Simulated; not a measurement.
# FeCo, PBE: a self-consistent calculation at fixed positions

Program: an electronic-structure code (development build), plane waves with its own PAW datasets. The cell is a known structure type with other elements put in, at an estimated volume, with no exact symmetry. It was generated, and needn't be a real material.

## Input

Lengths are in Å, energies in eV and positions fractional. Keys for the starting density, mixing and convergence are left out.

```yaml
crystal:
  lattice:
    - [2.86118655, 0.02029357, 0.09405817]
    - [-0.19912835, 2.92161894, 0.14124606]
    - [0.09384416, -0.03503926, 2.7295906]
  atoms:
    - { symbol: Fe, position: [0.006028064, 0.979812983, 0.024321484], spin: 3.75, spin_axis: [0.0, 0.0, 1.0] }
    - { symbol: Co, position: [0.464761864, 0.487548455, 0.499985713], spin: 2.81, spin_axis: [0.43786, 0.0, 0.89904] }
kpoints:
  mp_grid: { grid: [6, 6, 7], shift: [0.5, 0.5, 0.0] }
magnetization:
  noncollinear: true
  spin_orbit: false
scf:
  occupations: { method: fermi_dirac }
hamiltonian:
  pseudopotentials: { kind: paw }
  xc: pbe
basis:
  ecutwfc: 420
```

## Result

The moments were held by a constraint that the input above leaves out: spin_locking {"lock_directions": true}.

- Free energy: -9606.5587 eV per cell, -4803.2794 eV per atom (its zero depends on the PAW datasets)
- Energy extrapolated to zero smearing: -9606.5341 eV per cell
- Valence electrons: 33
- k-points at the start of the run: 126
- Spin: spinor wavefunctions
- Total spin moment of the cell: about (0.7, 0.0, 4.2) μB

Electrons near each atom are the smooth valence density's integral over a sphere (radii in Å: Fe 1.40, Co 1.39). The spheres may overlap, only waves up to 11 Å⁻¹ are summed, and the values aren't ionic charges. The spin moments are the program's own, under a smooth weight round each atom that overlaps its neighbours', so an atom can show some of a neighbour's spin and they needn't add up to the total.

| Atom | Electrons | Spin moment (x, y, z), μB |
|---|---|---|
| Fe 1 | 15.94 | 0.01, 0.00, 2.62 |
| Co 2 | 16.96 | 0.73, 0.00, 1.59 |

Long-wave Fourier components of the smooth valence density, as its integral over the cell times exp(-iG·r), in electrons:

| h k l | d, Å | Re | Im |
|---|---|---|---|
| 0 1 0 | 2.925 | -1.23 | 0.46 |
| 1 0 0 | 2.851 | -0.88 | -3.13 |
| 0 0 1 | 2.723 | -1.30 | -1.65 |
| 1 -1 0 | 2.107 | 18.5 | -0.02 |
| 1 0 1 | 2.041 | 17.8 | 0.51 |
| 0 1 1 | 2.031 | 18.1 | 0.53 |
| 1 1 0 | 1.981 | 17.3 | 3.52 |
| 0 1 -1 | 1.957 | 17.2 | 2.98 |
| 1 0 -1 | 1.905 | 16.8 | 2.91 |
| 1 -1 1 | 1.687 | -1.41 | -3.32 |
| 1 1 1 | 1.661 | -0.80 | -2.78 |
| 1 -1 -1 | 1.647 | -1.06 | -1.20 |
| 1 1 -1 | 1.549 | -0.99 | -0.68 |
| 0 2 0 | 1.462 | 12.3 | 2.49 |
